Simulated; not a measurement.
# C2OH6, B3LYP5: a self-consistent calculation at fixed positions

Program: an electronic-structure code (development build), plane waves with its own PAW datasets. The system is an isolated atom, molecule or cluster in a periodic box.

## Input

Lengths are in Å, energies in eV and positions fractional. Keys for the starting density, mixing and convergence are left out.

```yaml
crystal:
  lattice:
    - [10.867598, 0.0, 0.0]
    - [0.0, 11.006878, 0.0]
    - [0.0, 0.0, 10.576609]
  atoms:
    - { symbol: C, position: [0.561744352, 0.457490873, 0.555997637] }
    - { symbol: O, position: [0.453944829, 0.450140797, 0.475868899] }
    - { symbol: C, position: [0.439237131, 0.572062157, 0.429526085] }
    - { symbol: H, position: [0.638560559, 0.463810263, 0.500585206] }
    - { symbol: H, position: [0.57007354, 0.356865833, 0.601235838] }
    - { symbol: H, position: [0.557389, 0.520560148, 0.628616444] }
    - { symbol: H, position: [0.522756143, 0.585137572, 0.379191066] }
    - { symbol: H, position: [0.441095058, 0.643134167, 0.492061727] }
    - { symbol: H, position: [0.361439441, 0.571696848, 0.371383556] }
kpoints:
  mp_grid: { grid: [1, 1, 1], shift: [0, 0, 0] }
magnetization:
  spin_polarized: false
scf:
  occupations: { method: cold, width: 0.0213 }
hamiltonian:
  pseudopotentials: { kind: paw }
  xc: b3lyp5
basis:
  ecutwfc: 420
```

## Result

- Free energy: -1166.9298 eV per cell, -129.6589 eV per atom (its zero depends on the PAW datasets)
- Valence electrons: 20
- k-points at the start of the run: 1
- Spin: not polarised

Electrons near each atom are the smooth valence density's integral over a sphere (radii in Å: C 1.06, O 0.95, H 0.66). The spheres may overlap, only waves up to 11 Å⁻¹ are summed, and the values aren't ionic charges.

| Atom | Electrons |
|---|---|
| C 1 | 4.72 |
| O 2 | 5.92 |
| C 3 | 4.88 |
| H 4 | 0.98 |
| H 5 | 0.76 |
| H 6 | 0.96 |
| H 7 | 0.94 |
| H 8 | 0.98 |
| H 9 | 0.94 |

Long-wave Fourier components of the smooth valence density, as its integral over the cell times exp(-iG·r), in electrons:

| h k l | d, Å | Re | Im |
|---|---|---|---|
| 0 1 0 | 11.007 | -17.5 | -0.46 |
| 1 0 0 | 10.868 | -17.6 | -1.21 |
| 0 0 1 | 10.577 | -17.6 | -1.37 |
| 1 1 0 | 7.733 | 16.8 | 1.46 |
| 1 -1 0 | 7.733 | 14.1 | 0.51 |
| 0 1 1 | 7.626 | 17.2 | 1.87 |
| 0 1 -1 | 7.626 | 13.7 | -0.53 |
| 1 0 1 | 7.580 | 13.3 | 2.26 |
| 1 0 -1 | 7.580 | 17.7 | -0.04 |
| 1 1 1 | 6.243 | -14.3 | -2.61 |
| 1 1 -1 | 6.243 | -15.2 | -0.46 |
| 1 -1 1 | 6.243 | -9.18 | -1.19 |
| 1 -1 -1 | 6.243 | -15.9 | 0.67 |
| 0 2 0 | 5.503 | 11.6 | 1.14 |

This state isn't known to be the ground state.
